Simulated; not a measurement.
# O10Sr2RbNb3, PBE: a self-consistent calculation at fixed positions

Program: an electronic-structure code (development build), plane waves with its own PAW datasets. The cell is a known structure type with other elements put in, then strained and with its atoms displaced. It was generated, and needn't be a real material.

## Input

Lengths are in Å, energies in eV and positions fractional. Keys for the starting density, mixing and convergence are left out.

```yaml
crystal:
  lattice:
    - [3.945975, -0.019304, 0.012305]
    - [-0.019304, 3.859754, 0.019085]
    - [0.049031, 0.076047, 15.777178]
  atoms:
    - { symbol: O, position: [0.015153, 0.50755, 0.257997] }
    - { symbol: O, position: [0.51278, 0.01721, 0.265229] }
    - { symbol: O, position: [0.997747, 0.51997, 0.739525] }
    - { symbol: O, position: [0.513398, 0.991331, 0.745206] }
    - { symbol: Sr, position: [0.498431, 0.531377, 0.153063] }
    - { symbol: Sr, position: [0.490502, 0.486942, 0.853518] }
    - { symbol: O, position: [0.024457, 0.993817, 0.397946] }
    - { symbol: O, position: [0.976452, 0.015445, 0.607938] }
    - { symbol: Rb, position: [0.522324, 0.491916, 0.505772] }
    - { symbol: Nb, position: [0.989979, 0.005937, 0.286272] }
    - { symbol: Nb, position: [0.997355, 0.00516, 0.71862] }
    - { symbol: O, position: [0.998055, 0.003483, 0.130378] }
    - { symbol: O, position: [0.003213, 0.024066, 0.870209] }
    - { symbol: O, position: [0.017209, 0.501763, 0.999391] }
    - { symbol: O, position: [0.492473, 0.991814, 0.999247] }
    - { symbol: Nb, position: [0.003127, 0.001518, 0.000594] }
kpoints:
  mp_grid: { grid: [5, 5, 2], shift: [0.0, 0.0, 0.5] }
magnetization:
  spin_polarized: false
scf:
  occupations: { method: fermi_dirac }
  lower_state_search: "off"
hamiltonian:
  pseudopotentials: { kind: paw }
  xc: pbe
basis:
  ecutwfc: 420
```

## Result

- Free energy: -29706.5938 eV per cell, -1856.6621 eV per atom (its zero depends on the PAW datasets)
- Energy extrapolated to zero smearing: -29706.5937 eV per cell
- Valence electrons: 128
- k-points at the start of the run: 25
- Spin: not polarised

Electrons near each atom are the smooth valence density's integral over a sphere (radii in Å: O 0.95, Sr 1.40, Rb 1.40, Nb 1.40). The spheres may overlap, only waves up to 11 Å⁻¹ are summed, and the values aren't ionic charges.

| Atom | Electrons |
|---|---|
| O 1 | 5.80 |
| O 2 | 5.78 |
| O 3 | 5.82 |
| O 4 | 5.78 |
| Sr 5 | 8.06 |
| Sr 6 | 8.06 |
| O 7 | 5.71 |
| O 8 | 5.74 |
| Rb 9 | 7.43 |
| Nb 10 | 12.30 |
| Nb 11 | 12.40 |
| O 12 | 5.67 |
| O 13 | 5.68 |
| O 14 | 5.82 |
| O 15 | 5.78 |
| Nb 16 | 12.12 |

Long-wave Fourier components of the smooth valence density, as its integral over the cell times exp(-iG·r), in electrons:

| h k l | d, Å | Re | Im |
|---|---|---|---|
| 0 0 1 | 15.776 | 19.1 | 0.36 |
| 0 0 2 | 7.888 | -16.3 | 0.79 |
| 0 0 3 | 5.259 | 12.1 | 0.71 |
| 1 0 0 | 3.946 | 28.3 | 0.43 |
| 0 0 4 | 3.944 | 26.0 | -0.85 |
| 0 1 0 | 3.860 | 28.2 | -0.49 |
| 1 0 1 | 3.834 | 1.30 | -2.02 |
| 1 0 -1 | 3.822 | 2.96 | -2.25 |
| 0 1 1 | 3.757 | 3.02 | 0.68 |
| 0 1 -1 | 3.740 | 1.05 | 0.53 |
| 1 0 2 | 3.538 | -4.31 | -1.51 |
| 1 0 -2 | 3.520 | -7.87 | -0.84 |
| 0 1 2 | 3.480 | -4.38 | 0.79 |
| 0 1 -2 | 3.453 | -7.56 | -1.55 |

This state isn't known to be the ground state.
